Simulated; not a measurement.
# NaBa2ReO6, a composed functional +U: a self-consistent calculation at fixed positions

Program: an electronic-structure code (development build), plane waves with its own PAW datasets. The cell is a slab in vacuum. It was generated, and needn't be a real material.

## Input

Lengths are in Å, energies in eV and positions fractional. Keys for the starting density, mixing and convergence are left out.

```yaml
crystal:
  lattice:
    - [5.943884, 0.0, 0.0]
    - [3.134904, 5.224191, 0.0]
    - [0.0, 0.0, 19.975708]
  atoms:
    - { symbol: Na, position: [0.787291, 0.797736, 0.207346] }
    - { symbol: Ba, position: [0.437341, 0.48609, 0.154094] }
    - { symbol: Ba, position: [0.778593, 0.798087, 0.031701] }
    - { symbol: Re, position: [0.092254, 0.159074, 0.085777], spin: 2.0 }
    - { symbol: O, position: [0.398367, 0.922116, 0.143942] }
    - { symbol: O, position: [0.29853, 0.277813, 0.041749] }
    - { symbol: O, position: [0.813846, 0.282936, 0.033754] }
    - { symbol: O, position: [0.003339, 0.937336, 0.149147] }
    - { symbol: O, position: [0.003029, 0.42027, 0.14088] }
    - { symbol: O, position: [0.251367, 0.861227, 0.023232] }
kpoints:
  mp_grid: { grid: [4, 4, 1], shift: [0.0, 0.0, 0.0] }
magnetization:
  spin_polarized: true
scf:
  occupations: { method: fermi_dirac }
hamiltonian:
  pseudopotentials: { kind: paw }
  xc:
    exchange: { pbe: { weight: 1.0, kappa: 0.963, mu: 0.1607 } }
    correlation: lyp
  hubbard:
    sites: [{ species: Re, l: d, u_eff: 1.0 }]
    projectors: all-electron-ortho-atomic
basis:
  ecutwfc: 420
```

## Result

- Free energy: -27410.5507 eV per cell, -2741.0551 eV per atom (its zero depends on the PAW datasets)
- Energy extrapolated to zero smearing: -27410.5404 eV per cell
- Valence electrons: 80
- k-points at the start of the run: 10
- Spin: collinear, with every site's spin moment under 0.01 μB

Electrons near each atom are the smooth valence density's integral over a sphere (radii in Å: Na 1.40, Ba 1.40, Re 1.40, O 0.95). The spheres may overlap, only waves up to 11 Å⁻¹ are summed, and the values aren't ionic charges.

| Atom | Electrons |
|---|---|
| Na 1 | 8.37 |
| Ba 2 | 7.35 |
| Ba 3 | 7.29 |
| Re 4 | 14.81 |
| O 5 | 5.65 |
| O 6 | 5.62 |
| O 7 | 5.72 |
| O 8 | 5.60 |
| O 9 | 5.78 |
| O 10 | 5.56 |

Eigenvalues of the Hubbard occupation matrices (spin up; spin down):

- Re 4 5d: 0.45 0.46 0.46 0.47 0.47; 0.45 0.46 0.46 0.47 0.47

Long-wave Fourier components of the smooth valence density, as its integral over the cell times exp(-iG·r), in electrons:

| h k l | d, Å | Re | Im |
|---|---|---|---|
| 0 0 1 | 19.976 | 58.7 | -43.8 |
| 0 0 2 | 9.988 | 16.2 | -52.9 |
| 0 0 3 | 6.659 | -9.73 | -30.2 |
| 1 1 0 | 5.235 | -4.91 | -11.5 |
| 0 1 0 | 5.224 | 11.0 | -1.16 |
| 1 0 0 | 5.097 | 13.7 | -4.48 |
| 1 1 1 | 5.064 | -5.65 | -7.77 |
| 1 1 -1 | 5.064 | 2.18 | -16.1 |
| 0 1 1 | 5.054 | 11.5 | -10.7 |
| 0 1 -1 | 5.054 | 5.92 | -0.74 |
| 0 0 4 | 4.994 | -6.54 | -6.76 |
| 1 0 1 | 4.939 | 10.2 | -13.9 |
| 1 0 -1 | 4.939 | 11.4 | 0.71 |
| 1 1 2 | 4.637 | -7.61 | -7.67 |

This state isn't known to be the ground state.
